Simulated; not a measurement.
# Ca2Rh2O6, a composed functional: a self-consistent calculation at fixed positions

Program: an electronic-structure code (development build), plane waves with its own PAW datasets. The cell is a known structure type with other elements put in, at an estimated volume. It was generated, and needn't be a real material.

## Input

Lengths are in Å, energies in eV and positions fractional. Keys for the starting density, mixing and convergence are left out.

```yaml
crystal:
  lattice:
    - [3.11636066, 0.0, 0.0]
    - [1.55817983, -4.91007439, 0.0]
    - [0.0, 0.0, -7.25222855]
  atoms:
    - { symbol: Ca, position: [0.25049, 0.49902, 0.01] }
    - { symbol: Ca, position: [0.74951, 0.50098, 0.51] }
    - { symbol: Rh, position: [0.00141, 0.99718, 0.7618] }
    - { symbol: Rh, position: [0.99859, 0.00282, 0.2618] }
    - { symbol: O, position: [0.92506, 0.14988, 0.0083] }
    - { symbol: O, position: [0.07494, 0.85012, 0.5083] }
    - { symbol: O, position: [0.62985, 0.7403, 0.809] }
    - { symbol: O, position: [0.37015, 0.2597, 0.309] }
    - { symbol: O, position: [0.62443, 0.75114, 0.2085] }
    - { symbol: O, position: [0.37557, 0.24886, 0.7085] }
kpoints:
  mp_grid: { grid: [6, 4, 3], shift: [0.0, 0.0, 0.5] }
magnetization:
  spin_polarized: false
scf:
  occupations: { method: gaussian, width: 0.0966 }
  lower_state_search: "off"
hamiltonian:
  pseudopotentials: { kind: paw }
  xc: { exchange: { b88: 0.36, rpw86: 0.64 }, correlation: lda }
basis:
  ecutwfc: 420
```

## Result

- Free energy: -20157.6530 eV per cell, -2015.7653 eV per atom (its zero depends on the PAW datasets)
- Energy extrapolated to zero smearing: -20157.6328 eV per cell
- Valence electrons: 90
- k-points at the start of the run: 28
- Spin: not polarised

Electrons near each atom are the smooth valence density's integral over a sphere (radii in Å: Ca 1.40, Rh 1.40, O 0.95). The spheres may overlap, only waves up to 11 Å⁻¹ are summed, and the values aren't ionic charges.

| Atom | Electrons |
|---|---|
| Ca 1 | 8.65 |
| Ca 2 | 8.65 |
| Rh 3 | 16.79 |
| Rh 4 | 16.79 |
| O 5 | 5.77 |
| O 6 | 5.77 |
| O 7 | 5.72 |
| O 8 | 5.72 |
| O 9 | 5.72 |
| O 10 | 5.72 |

Long-wave Fourier components of the smooth valence density, as its integral over the cell times exp(-iG·r), in electrons:

| h k l | d, Å | Re | Im |
|---|---|---|---|
| 0 1 0 | 4.910 | 18.2 | 0.00 |
| 0 1 1 | 4.066 | -0.52 | -1.96 |
| 0 1 -1 | 4.066 | 0.52 | -1.96 |
| 0 0 2 | 3.626 | -16.9 | 2.64 |
| 1 0 0 | 2.970 | 16.3 | 0.00 |
| 1 1 0 | 2.970 | 16.3 | 0.00 |
| 0 1 2 | 2.917 | -25.7 | 3.47 |
| 0 1 -2 | 2.917 | -25.7 | -3.47 |
| 1 0 1 | 2.749 | -0.27 | -2.83 |
| 1 0 -1 | 2.749 | 0.27 | -2.83 |
| 1 1 1 | 2.749 | 0.27 | 2.83 |
| 1 1 -1 | 2.749 | -0.27 | 2.83 |
| 0 2 0 | 2.455 | 8.88 | 0.00 |
| 0 2 1 | 2.325 | 0.00 | -6.99 |

This state isn't known to be the ground state.
